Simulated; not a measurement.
# Ti4Cl4O4, PBE +U: a self-consistent calculation at fixed positions

Program: an electronic-structure code (development build), plane waves with its own PAW datasets. The cell matches entry 1538554 of the Crystallography Open Database, at 1.029 times its volume per atom.

## Input

Lengths are in Å, energies in eV and positions fractional. Keys for the starting density, mixing and convergence are left out.

```yaml
crystal:
  lattice:
    - [7.65292959, 0.0, 0.0]
    - [0.0, 3.41252005, 0.0]
    - [0.0, 0.0, 8.10725918]
  atoms:
    - { symbol: Ti, position: [0.0, 0.5, 0.122], spin: 1.0 }
    - { symbol: Ti, position: [0.5, 0.5, 0.122], spin: 1.0 }
    - { symbol: Ti, position: [0.25, 0.0, 0.878], spin: -1.0 }
    - { symbol: Ti, position: [0.75, 0.0, 0.878], spin: -1.0 }
    - { symbol: Cl, position: [0.0, 0.0, 0.32] }
    - { symbol: Cl, position: [0.5, 0.0, 0.32] }
    - { symbol: Cl, position: [0.25, 0.5, 0.68] }
    - { symbol: Cl, position: [0.75, 0.5, 0.68] }
    - { symbol: O, position: [0.0, 0.0, 0.935] }
    - { symbol: O, position: [0.5, 0.0, 0.935] }
    - { symbol: O, position: [0.25, 0.5, 0.065] }
    - { symbol: O, position: [0.75, 0.5, 0.065] }
kpoints:
  mp_grid: { grid: [3, 5, 3], shift: [0.0, 0.0, 0.0] }
magnetization:
  spin_polarized: true
scf:
  occupations: { method: fermi_dirac }
hamiltonian:
  pseudopotentials: { kind: paw }
  xc: pbe
  hubbard:
    projectors: all-electron-ortho-atomic
    sites: [{ species: Ti, l: d, u_eff: 3.29 }]
basis:
  ecutwfc: 420
```

## Result

- Free energy: -16595.4083 eV per cell, -1382.9507 eV per atom (its zero depends on the PAW datasets)
- Energy extrapolated to zero smearing: -16595.4083 eV per cell
- Valence electrons: 100
- k-points at the start of the run: 12
- Spin: collinear
- Total spin moment of the cell: about 0.0 μB

Electrons near each atom are the smooth valence density's integral over a sphere (radii in Å: Ti 1.40, Cl 1.28, O 0.95). The spheres may overlap, only waves up to 11 Å⁻¹ are summed, and the values aren't ionic charges. The spin moments are the program's own, from other spheres that don't overlap.

| Atom | Electrons | Spin moment, μB |
|---|---|---|
| Ti 1 | 11.23 | 0.69 |
| Ti 2 | 11.23 | 0.69 |
| Ti 3 | 11.23 | -0.69 |
| Ti 4 | 11.23 | -0.69 |
| Cl 5 | 6.33 | 0.00 |
| Cl 6 | 6.33 | 0.00 |
| Cl 7 | 6.33 | 0.00 |
| Cl 8 | 6.33 | 0.00 |
| O 9 | 5.77 | 0.03 |
| O 10 | 5.77 | 0.03 |
| O 11 | 5.77 | -0.03 |
| O 12 | 5.77 | -0.03 |

Long-wave Fourier components of the smooth valence density, as its integral over the cell times exp(-iG·r), in electrons:

| h k l | d, Å | Re | Im |
|---|---|---|---|
| 0 0 1 | 8.107 | 41.8 | 0.00 |
| 0 0 2 | 4.054 | 3.18 | 0.00 |
| 2 0 1 | 3.460 | 0.00 | -29.5 |
| 2 0 -1 | 3.460 | 0.00 | 29.5 |
| 0 1 1 | 3.145 | 0.00 | 14.2 |
| 0 1 -1 | 3.145 | 0.00 | -14.2 |
| 2 0 2 | 2.783 | 0.00 | -5.24 |
| 2 0 -2 | 2.783 | 0.00 | 5.24 |
| 0 0 3 | 2.702 | -0.42 | 0.00 |
| 0 1 2 | 2.611 | 0.00 | 46.0 |
| 0 1 -2 | 2.611 | 0.00 | -46.0 |
| 2 1 0 | 2.547 | 1.48 | 0.00 |
| 2 -1 0 | 2.547 | 1.48 | 0.00 |
| 2 1 1 | 2.430 | -7.30 | 0.00 |

This state isn't known to be the ground state.
